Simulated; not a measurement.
# Nd4Au4Bi4Ni, PBE +U: a self-consistent calculation at fixed positions

Program: an electronic-structure code (development build), plane waves with its own PAW datasets. The cell is a crystal's, with a point defect. It was generated, and needn't be a real material.

## Input

Lengths are in Å, energies in eV and positions fractional. Keys for the starting density, mixing and convergence are left out.

```yaml
crystal:
  lattice:
    - [7.100797, 4.093007, 0.00753]
    - [-2.371943, 4.101685, -0.003768]
    - [0.009824, -0.001894, 8.237066]
  atoms:
    - { symbol: Nd, position: [0.998163, 0.002531, 0.002852], spin: 3.0 }
    - { symbol: Nd, position: [0.499702, 0.502899, 0.000399], spin: 3.0 }
    - { symbol: Nd, position: [0.001962, 0.010234, 0.505171], spin: 3.0 }
    - { symbol: Nd, position: [0.494789, 0.502267, 0.501028], spin: 3.0 }
    - { symbol: Au, position: [0.163059, 0.494609, 0.250461] }
    - { symbol: Au, position: [0.668501, 0.999778, 0.248656] }
    - { symbol: Au, position: [0.325002, 0.998637, 0.756361] }
    - { symbol: Au, position: [0.832047, 0.491305, 0.749501] }
    - { symbol: Bi, position: [0.162453, 0.491384, 0.74967] }
    - { symbol: Bi, position: [0.661278, 0.007043, 0.744899] }
    - { symbol: Bi, position: [0.333909, 0.005904, 0.246553] }
    - { symbol: Bi, position: [0.833377, 0.500523, 0.247531] }
    - { symbol: Ni, position: [0.831286, 0.451137, 0.507534], spin: 2.0 }
kpoints:
  mp_grid: { grid: [3, 4, 3], shift: [0.5, 0.0, 0.5] }
magnetization:
  spin_polarized: true
scf:
  occupations: { method: fermi_dirac, width: 0.1483 }
hamiltonian:
  pseudopotentials: { kind: paw }
  xc: pbe
  hubbard:
    sites:
      - { species: Nd, l: f, u_eff: 5.66 }
      - { species: Ni, l: d, u_eff: 6.72 }
    projectors: all-electron-ortho-atomic
basis:
  ecutwfc: 420
```

## Result

- Free energy: -137345.0503 eV per cell, -10565.0039 eV per atom (its zero depends on the PAW datasets)
- Energy extrapolated to zero smearing: -137344.7544 eV per cell
- Valence electrons: 210
- k-points at the start of the run: 19
- Spin: collinear

Electrons near each atom are the smooth valence density's integral over a sphere (radii in Å: Nd 1.40, Au 1.40, Bi 1.40, Ni 1.38). The spheres may overlap, only waves up to 11 Å⁻¹ are summed, and the values aren't ionic charges. The spin moments are the program's own, from other spheres that don't overlap.

| Atom | Electrons | Spin moment, μB |
|---|---|---|
| Nd 1 | 11.41 | 3.17 |
| Nd 2 | 11.40 | 3.18 |
| Nd 3 | 11.52 | 2.99 |
| Nd 4 | 11.43 | 3.06 |
| Au 5 | 17.95 | 0.00 |
| Au 6 | 17.95 | 0.00 |
| Au 7 | 17.96 | 0.00 |
| Au 8 | 18.40 | 0.00 |
| Bi 9 | 13.06 | -0.01 |
| Bi 10 | 13.03 | -0.01 |
| Bi 11 | 13.04 | -0.01 |
| Bi 12 | 13.30 | 0.00 |
| Ni 13 | 19.14 | -0.01 |

Long-wave Fourier components of the smooth valence density, as its integral over the cell times exp(-iG·r), in electrons:

| h k l | d, Å | Re | Im |
|---|---|---|---|
| 0 0 1 | 8.237 | -16.5 | 1.01 |
| 1 0 0 | 8.196 | 9.56 | 14.6 |
| 1 0 1 | 5.815 | -8.39 | -14.2 |
| 1 0 -1 | 5.805 | -8.45 | -15.4 |
| 0 1 0 | 4.738 | -15.3 | -8.05 |
| 0 0 2 | 4.119 | -48.4 | -3.08 |
| 0 1 -1 | 4.110 | 14.2 | 5.74 |
| 1 -1 0 | 4.104 | -25.5 | -9.52 |
| 0 1 1 | 4.104 | 16.4 | 4.60 |
| 1 1 0 | 4.099 | -17.5 | -17.2 |
| 2 0 0 | 4.098 | -22.5 | 12.1 |
| 1 0 2 | 3.683 | 9.37 | 11.5 |
| 1 0 -2 | 3.677 | 3.55 | 14.2 |
| 1 -1 1 | 3.677 | 25.5 | 7.48 |

This state isn't known to be the ground state. An open f shell has many self-consistent states, and a run often ends in a higher one.
